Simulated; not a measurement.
# Lu2Sr2Cu2S6, a composed functional: a self-consistent calculation at fixed positions

Program: an electronic-structure code (development build), plane waves with its own PAW datasets. The cell is strained, with displaced atoms. It was generated, and needn't be a real material.

## Input

Lengths are in Å, energies in eV and positions fractional. Keys for the starting density, mixing and convergence are left out.

```yaml
crystal:
  lattice:
    - [3.915544, 0.015867, -0.004152]
    - [1.931501, -6.540997, 0.01511]
    - [0.010637, 0.026595, -10.082245]
  atoms:
    - { symbol: Lu, position: [0.050748, 0.980124, 0.011684] }
    - { symbol: Lu, position: [0.96382, 0.009191, 0.50199] }
    - { symbol: Sr, position: [0.705861, 0.515388, 0.754255] }
    - { symbol: Sr, position: [0.281279, 0.489133, 0.252799] }
    - { symbol: Cu, position: [0.44563, 0.063269, 0.734006] }
    - { symbol: Cu, position: [0.509094, 0.939276, 0.2351] }
    - { symbol: S, position: [0.388851, 0.278787, 0.922559] }
    - { symbol: S, position: [0.674581, 0.711441, 0.433017] }
    - { symbol: S, position: [0.634392, 0.738727, 0.057026] }
    - { symbol: S, position: [0.397561, 0.257671, 0.560862] }
    - { symbol: S, position: [0.086866, 0.853972, 0.752] }
    - { symbol: S, position: [0.906501, 0.161193, 0.261804] }
kpoints:
  mp_grid: { grid: [5, 3, 2], shift: [0.0, 0.0, 0.5] }
magnetization:
  spin_polarized: false
scf:
  occupations: { method: gaussian, width: 0.0331 }
  lower_state_search: "off"
hamiltonian:
  pseudopotentials: { kind: paw }
  xc: { exchange: { pbe: 0.14, slater: 0.86 }, correlation: pbe }
basis:
  ecutwfc: 420
```

## Result

- Free energy: -54007.0093 eV per cell, -4500.5841 eV per atom (its zero depends on the PAW datasets)
- Energy extrapolated to zero smearing: -54007.0093 eV per cell
- Valence electrons: 144
- k-points at the start of the run: 15
- Spin: not polarised

Electrons near each atom are the smooth valence density's integral over a sphere (radii in Å: Lu 1.40, Sr 1.40, Cu 1.40, S 1.32). The spheres may overlap, only waves up to 11 Å⁻¹ are summed, and the values aren't ionic charges.

| Atom | Electrons |
|---|---|
| Lu 1 | 22.93 |
| Lu 2 | 22.97 |
| Sr 3 | 8.02 |
| Sr 4 | 8.01 |
| Cu 5 | 18.86 |
| Cu 6 | 18.69 |
| S 7 | 5.26 |
| S 8 | 5.25 |
| S 9 | 5.43 |
| S 10 | 5.45 |
| S 11 | 5.40 |
| S 12 | 5.39 |

Long-wave Fourier components of the smooth valence density, as its integral over the cell times exp(-iG·r), in electrons:

| h k l | d, Å | Re | Im |
|---|---|---|---|
| 0 0 1 | 10.082 | -0.58 | -0.96 |
| 0 1 0 | 6.549 | 64.8 | 1.10 |
| 0 1 -1 | 5.505 | -12.2 | 6.97 |
| 0 1 1 | 5.479 | 11.5 | 5.11 |
| 0 0 2 | 5.041 | -2.11 | -7.73 |
| 0 1 -2 | 4.005 | 15.4 | 12.3 |
| 0 1 2 | 3.985 | 16.9 | -8.38 |
| 1 0 0 | 3.760 | -0.22 | -4.66 |
| 1 1 0 | 3.743 | 6.28 | -3.56 |
| 1 0 1 | 3.527 | 1.22 | -11.2 |
| 1 0 -1 | 3.519 | -3.57 | -8.49 |
| 1 1 1 | 3.510 | -1.78 | -8.78 |
| 1 1 -1 | 3.509 | 2.30 | -6.55 |
| 0 0 3 | 3.361 | -0.12 | -3.07 |

This state isn't known to be the ground state.
